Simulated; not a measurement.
# PbHg4As3, PBE: a self-consistent calculation at fixed positions

Program: an electronic-structure code (development build), plane waves with its own PAW datasets. The cell is a known structure type with other elements put in, at an estimated volume. It was generated, and needn't be a real material.

## Input

Lengths are in Å, energies in eV and positions fractional. Keys for the starting density, mixing and convergence are left out.

```yaml
crystal:
  lattice:
    - [4.381419, 0.0, 0.0]
    - [-2.19071, 3.794423, 0.0]
    - [-2.19071, 1.264808, 12.057254]
  atoms:
    - { symbol: Pb, position: [0.5, 0.5, 0.5] }
    - { symbol: Hg, position: [0.08647, 0.91353, 0.25941] }
    - { symbol: Hg, position: [0.91353, 0.08647, 0.74059] }
    - { symbol: Hg, position: [0.30242, 0.69758, 0.90726] }
    - { symbol: Hg, position: [0.69758, 0.30242, 0.09274] }
    - { symbol: As, position: [0.231, 0.769, 0.693] }
    - { symbol: As, position: [0.769, 0.231, 0.307] }
    - { symbol: As, position: [0.0, 0.0, 0.0] }
kpoints:
  mp_grid: { grid: [5, 5, 2], shift: [0.5, 0.5, 0.0] }
magnetization:
  spin_polarized: false
scf:
  occupations: { method: fermi_dirac }
  lower_state_search: "off"
hamiltonian:
  pseudopotentials: { kind: paw }
  xc: pbe
basis:
  ecutwfc: 420
```

## Result

- Free energy: -81726.3157 eV per cell, -10215.7895 eV per atom (its zero depends on the PAW datasets)
- Energy extrapolated to zero smearing: -81726.2640 eV per cell
- Valence electrons: 139
- k-points at the start of the run: 18
- Spin: not polarised

Electrons near each atom are the smooth valence density's integral over a sphere (radii in Å: Pb 1.40, Hg 1.40, As 1.40). The spheres may overlap, only waves up to 11 Å⁻¹ are summed, and the values aren't ionic charges.

| Atom | Electrons |
|---|---|
| Pb 1 | 11.80 |
| Hg 2 | 18.69 |
| Hg 3 | 18.69 |
| Hg 4 | 18.66 |
| Hg 5 | 18.66 |
| As 6 | 14.12 |
| As 7 | 14.12 |
| As 8 | 14.03 |

Long-wave Fourier components of the smooth valence density, as its integral over the cell times exp(-iG·r), in electrons:

| h k l | d, Å | Re | Im |
|---|---|---|---|
| 0 0 1 | 12.057 | 21.0 | 0.00 |
| 0 0 2 | 6.029 | -16.2 | 0.00 |
| 0 0 3 | 4.019 | 23.0 | 0.00 |
| 1 0 0 | 3.774 | 20.7 | 0.00 |
| 1 -1 -1 | 3.774 | 20.7 | 0.00 |
| 0 1 0 | 3.774 | 20.7 | 0.00 |
| 0 1 1 | 3.714 | -11.2 | 0.00 |
| 1 0 -1 | 3.714 | -11.2 | 0.00 |
| 1 -1 0 | 3.714 | -11.2 | 0.00 |
| 1 0 1 | 3.499 | 30.2 | 0.00 |
| 0 1 -1 | 3.499 | 30.2 | 0.00 |
| 1 -1 -2 | 3.499 | 30.3 | 0.00 |
| 0 1 2 | 3.360 | -37.3 | 0.00 |
| 1 0 -2 | 3.360 | -37.3 | 0.00 |

This state isn't known to be the ground state.
